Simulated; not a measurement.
# Cs2Sb2O4, B3LYP: a self-consistent calculation at fixed positions

Program: an electronic-structure code (development build), plane waves with its own PAW datasets. The cell is strained, with displaced atoms. It was generated, and needn't be a real material.

## Input

Lengths are in Å, energies in eV and positions fractional. Keys for the starting density, mixing and convergence are left out.

```yaml
crystal:
  lattice:
    - [4.109355, 4.995567, -0.048323]
    - [4.083264, -4.973935, 0.084226]
    - [2.9586, 0.072079, -4.736463]
  atoms:
    - { symbol: Cs, position: [0.642323, 0.34691, 0.758092] }
    - { symbol: Cs, position: [0.347801, 0.64489, 0.26112] }
    - { symbol: Sb, position: [0.083627, 0.924743, 0.743213] }
    - { symbol: Sb, position: [0.920047, 0.081802, 0.253157] }
    - { symbol: O, position: [0.786534, 0.882967, 0.695635] }
    - { symbol: O, position: [0.121926, 0.209621, 0.802131] }
    - { symbol: O, position: [0.218348, 0.123772, 0.295546] }
    - { symbol: O, position: [0.872721, 0.777735, 0.203333] }
kpoints:
  mp_grid: { grid: [2, 2, 3], shift: [0, 0, 0] }
magnetization:
  spin_polarized: false
scf:
  occupations: { method: fermi_dirac }
hamiltonian:
  pseudopotentials: { kind: paw }
  xc: b3lyp
basis:
  ecutwfc: 420
```

## Result

The hybrid ran on the mesh above. Its free energy and density were then corrected to a 3×3×4 mesh, by adding the change that a BLYP run showed between the two meshes.

- Free energy: -26651.6513 eV per cell, -3331.4564 eV per atom (its zero depends on the PAW datasets)
- Valence electrons: 72
- k-points at the start of the run: 8
- Spin: not polarised

Electrons near each atom are the smooth valence density's integral over a sphere (radii in Å: Cs 1.40, Sb 1.40, O 0.95). The spheres may overlap, only waves up to 11 Å⁻¹ are summed, and the values aren't ionic charges.

| Atom | Electrons |
|---|---|
| Cs 1 | 6.70 |
| Cs 2 | 6.69 |
| Sb 3 | 13.39 |
| Sb 4 | 13.31 |
| O 5 | 5.72 |
| O 6 | 5.75 |
| O 7 | 5.72 |
| O 8 | 5.68 |

Long-wave Fourier components of the smooth valence density, as the integral over the cell of the density times exp(-iG·r), in electrons:

| h k l | d, Å | Re | Im |
|---|---|---|---|
| 0 1 0 | 5.737 | 25.0 | -0.70 |
| 1 0 0 | 5.684 | 24.4 | -0.37 |
| 1 -1 0 | 4.983 | 27.7 | -0.08 |
| 1 0 1 | 4.859 | 0.76 | 0.12 |
| 0 1 1 | 4.763 | -1.35 | -0.02 |
| 0 0 1 | 4.748 | -0.87 | -0.17 |
| 1 1 1 | 3.979 | -0.62 | 0.34 |
| 1 -1 1 | 3.485 | 13.3 | -0.24 |
| 1 1 0 | 3.484 | 16.9 | -0.31 |
| 1 -1 -1 | 3.392 | -13.4 | -0.52 |
| 2 0 1 | 3.127 | 29.6 | -0.02 |
| 0 2 1 | 3.092 | -29.5 | 0.70 |
| 0 1 -1 | 3.080 | -0.84 | -1.37 |
| 1 0 -1 | 3.039 | -0.76 | 0.19 |

This state isn't known to be the ground state.
